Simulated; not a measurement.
# Cd2Au2, LDA +U with spin-orbit coupling: a self-consistent calculation at fixed positions

Program: an electronic-structure code (development build), plane waves with its own PAW datasets. The cell is strained, with displaced atoms. It was generated, and needn't be a real material.

## Input

Lengths are in Å, energies in eV and positions fractional. Keys for the starting density, mixing and convergence are left out.

```yaml
crystal:
  lattice:
    - [5.043224, 0.008759, 0.075736]
    - [0.005799, 3.179994, 0.041095]
    - [0.077324, 0.063381, 4.950244]
  atoms:
    - { symbol: Cd, position: [0.265809, 0.073955, 0.252303] }
    - { symbol: Cd, position: [0.744277, 0.02672, 0.749728] }
    - { symbol: Au, position: [0.23025, 0.618763, 0.827481] }
    - { symbol: Au, position: [0.726657, 0.420811, 0.15858] }
kpoints:
  mp_grid: { grid: [4, 6, 4], shift: [0.5, 0.0, 0.5] }
magnetization:
  noncollinear: true
  spin_orbit: true
scf:
  occupations: { method: gaussian, width: 0.2955 }
hamiltonian:
  pseudopotentials: { kind: paw_fr }
  xc: lda
  hubbard:
    projectors: all-electron-ortho-atomic
    sites: [{ species: Au, l: d, u: 4.18, j: 0.6 }]
basis:
  ecutwfc: 420
```

## Result

- Free energy: -42041.7347 eV per cell, -10510.4337 eV per atom (its zero depends on the PAW datasets)
- Energy extrapolated to zero smearing: -42041.7134 eV per cell
- Valence electrons: 78
- k-points at the start of the run: 48
- Spin: spinor wavefunctions, with every site's spin moment under 0.01 μB

Electrons near each atom are the smooth valence density's integral over a sphere (radii in Å: Cd 1.40, Au 1.40). The spheres may overlap, only waves up to 11 Å⁻¹ are summed, and the values aren't ionic charges.

| Atom | Electrons |
|---|---|
| Cd 1 | 18.85 |
| Cd 2 | 18.89 |
| Au 3 | 17.89 |
| Au 4 | 17.99 |

Eigenvalues of the Hubbard occupation matrices (spin and orbital together):

- Au 3 5d: 0.97 0.97 0.98 0.98 0.98 0.98 0.99 0.99 0.99 0.99
- Au 4 5d: 0.97 0.97 0.98 0.98 0.98 0.98 0.99 0.99 0.99 0.99

Long-wave Fourier components of the smooth valence density, as its integral over the cell times exp(-iG·r), in electrons:

| h k l | d, Å | Re | Im |
|---|---|---|---|
| 1 0 0 | 5.041 | -2.66 | 0.02 |
| 0 0 1 | 4.947 | 15.6 | 0.70 |
| 1 0 1 | 3.586 | -7.09 | 5.25 |
| 1 0 -1 | 3.478 | 6.55 | -2.84 |
| 0 1 0 | 3.179 | 6.38 | -6.12 |
| 0 1 1 | 2.706 | -23.0 | 2.77 |
| 1 1 0 | 2.693 | 7.51 | 1.98 |
| 1 -1 0 | 2.686 | -9.76 | -2.55 |
| 0 1 -1 | 2.644 | 5.16 | -1.37 |
| 2 0 0 | 2.521 | -42.0 | -3.76 |
| 0 0 2 | 2.474 | -32.3 | -0.52 |
| 1 1 1 | 2.404 | -27.8 | 7.21 |
| 1 -1 -1 | 2.366 | 28.4 | 7.93 |
| 1 -1 1 | 2.355 | -38.2 | -11.4 |

This state isn't known to be the ground state.
